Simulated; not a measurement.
# NdCo5, PBE: a self-consistent calculation at fixed positions

Program: an electronic-structure code (development build), plane waves with its own PAW datasets. The cell matches entry 1523965 of the Crystallography Open Database, at 0.982 times its volume per atom.

## Input

Lengths are in Å, energies in eV and positions fractional. Keys for the starting density, mixing and convergence are left out.

```yaml
crystal:
  lattice:
    - [4.99555671, 0.0, 0.0]
    - [-2.49777835, 4.32627536, 0.0]
    - [0.0, 0.0, 3.94595307]
  atoms:
    - { symbol: Nd, position: [0.0, 0.0, 0.0], spin: 4.91 }
    - { symbol: Co, position: [0.5, 0.0, 0.5], spin: 0.0 }
    - { symbol: Co, position: [0.5, 0.5, 0.5], spin: 0.0 }
    - { symbol: Co, position: [0.0, 0.5, 0.5], spin: 0.0 }
    - { symbol: Co, position: [0.3333, 0.6667, 0.0], spin: -2.0 }
    - { symbol: Co, position: [0.6666, 0.3333, 0.0], spin: 0.0 }
kpoints:
  mp_grid: { grid: [4, 4, 5], shift: [0.0, 0.0, 0.0] }
magnetization:
  spin_polarized: true
scf:
  occupations: { method: tetrahedron }
  lower_state_search: "off"
hamiltonian:
  pseudopotentials: { kind: paw }
  xc: pbe
basis:
  ecutwfc: 420
```

## Result

- Free energy: -32962.1630 eV per cell, -5493.6938 eV per atom (its zero depends on the PAW datasets)
- Valence electrons: 99
- Spin: collinear
- Total spin moment of the cell: about -4.0 μB

Electrons near each atom are the smooth valence density's integral over a sphere (radii in Å: Nd 1.40, Co 1.39). The spheres may overlap, only waves up to 11 Å⁻¹ are summed, and the values aren't ionic charges. The spin moments are the program's own, from other spheres that don't overlap.

| Atom | Electrons | Spin moment, μB |
|---|---|---|
| Nd 1 | 11.70 | 3.25 |
| Co 2 | 16.88 | -1.59 |
| Co 3 | 16.88 | -1.59 |
| Co 4 | 16.88 | -1.59 |
| Co 5 | 16.86 | -1.66 |
| Co 6 | 16.86 | -1.66 |

Long-wave Fourier components of the smooth valence density, as its integral over the cell times exp(-iG·r), in electrons:

| h k l | d, Å | Re | Im |
|---|---|---|---|
| 1 0 0 | 4.326 | -19.7 | 0.00 |
| 1 -1 0 | 4.326 | -19.7 | 0.00 |
| 0 1 0 | 4.326 | -19.7 | 0.00 |
| 0 0 1 | 3.946 | -5.36 | 0.00 |
| 1 0 1 | 2.915 | 6.34 | 0.00 |
| 1 0 -1 | 2.915 | 6.34 | 0.00 |
| 1 -1 1 | 2.915 | 6.34 | 0.00 |
| 1 -1 -1 | 2.915 | 6.34 | 0.00 |
| 0 1 1 | 2.915 | 6.34 | 0.00 |
| 0 1 -1 | 2.915 | 6.34 | 0.00 |
| 2 -1 0 | 2.498 | 16.2 | 0.01 |
| 1 1 0 | 2.498 | 16.2 | 0.01 |
| 1 -2 0 | 2.498 | 16.2 | 0.01 |
| 2 0 0 | 2.163 | 24.1 | -0.01 |

This state isn't known to be the ground state. An open f shell has many self-consistent states, and a run often ends in a higher one.
